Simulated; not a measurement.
# TbTl3, PBE with spin-orbit coupling: a self-consistent calculation at fixed positions

Program: an electronic-structure code (development build), plane waves with its own PAW datasets. The cell is a known structure type with other elements put in, at an estimated volume. It was generated, and needn't be a real material.

## Input

Lengths are in Å, energies in eV and positions fractional. Keys for the starting density, mixing and convergence are left out.

```yaml
crystal:
  lattice:
    - [4.72477954, 0.0, 0.0]
    - [0.0, 4.72477954, 0.0]
    - [0.0, 0.0, 4.72477954]
  atoms:
    - { symbol: Tb, position: [0.0, 0.0, 0.0], spin: 6, spin_axis: [-0.84628, -0.13169, 0.5162] }
    - { symbol: Tl, position: [0.0, 0.5, 0.5] }
    - { symbol: Tl, position: [0.5, 0.0, 0.5] }
    - { symbol: Tl, position: [0.5, 0.5, 0.0] }
kpoints:
  mp_grid: { grid: [4, 4, 4], shift: [0.5, 0.5, 0.5] }
magnetization:
  noncollinear: true
  spin_orbit: true
scf:
  occupations: { method: fermi_dirac }
hamiltonian:
  pseudopotentials: { kind: paw_fr }
  xc: pbe
basis:
  ecutwfc: 420
```

## Result

- Free energy: -44395.8380 eV per cell, -11098.9595 eV per atom (its zero depends on the PAW datasets)
- Energy extrapolated to zero smearing: -44395.7091 eV per cell
- Valence electrons: 58
- k-points at the start of the run: 32
- Spin: spinor wavefunctions
- Total spin moment of the cell: about (-3.2, -3.4, 3.3) μB

Electrons near each atom are the smooth valence density's integral over a sphere (radii in Å: Tb 1.40, Tl 1.40). The spheres may overlap, only waves up to 11 Å⁻¹ are summed, and the values aren't ionic charges. The spin moments are the program's own, under a smooth weight round each atom that overlaps its neighbours', so an atom can show some of a neighbour's spin and they needn't add up to the total.

| Atom | Electrons | Spin moment (x, y, z), μB |
|---|---|---|
| Tb 1 | 16.72 | -3.11, -3.21, 3.13 |
| Tl 2 | 11.36 | 0.00, 0.00, 0.00 |
| Tl 3 | 11.36 | 0.00, 0.00, 0.00 |
| Tl 4 | 11.36 | 0.00, 0.00, 0.00 |

Long-wave Fourier components of the smooth valence density, as its integral over the cell times exp(-iG·r), in electrons:

| h k l | d, Å | Re | Im |
|---|---|---|---|
| 0 0 1 | 4.725 | 5.17 | 0.00 |
| 0 1 0 | 4.725 | 5.17 | 0.00 |
| 1 0 0 | 4.725 | 5.17 | 0.00 |
| 0 1 1 | 3.341 | 4.66 | 0.00 |
| 0 1 -1 | 3.341 | 4.66 | 0.00 |
| 1 0 1 | 3.341 | 4.66 | 0.00 |
| 1 0 -1 | 3.341 | 4.66 | 0.00 |
| 1 1 0 | 3.341 | 4.66 | 0.00 |
| 1 -1 0 | 3.341 | 4.66 | 0.00 |
| 1 1 1 | 2.728 | 29.1 | 0.00 |
| 1 1 -1 | 2.728 | 29.1 | 0.00 |
| 1 -1 1 | 2.728 | 29.1 | 0.00 |
| 1 -1 -1 | 2.728 | 29.1 | 0.00 |
| 0 0 2 | 2.362 | 24.4 | 0.00 |

This state isn't known to be the ground state. An open f shell has many self-consistent states, and a run often ends in a higher one.
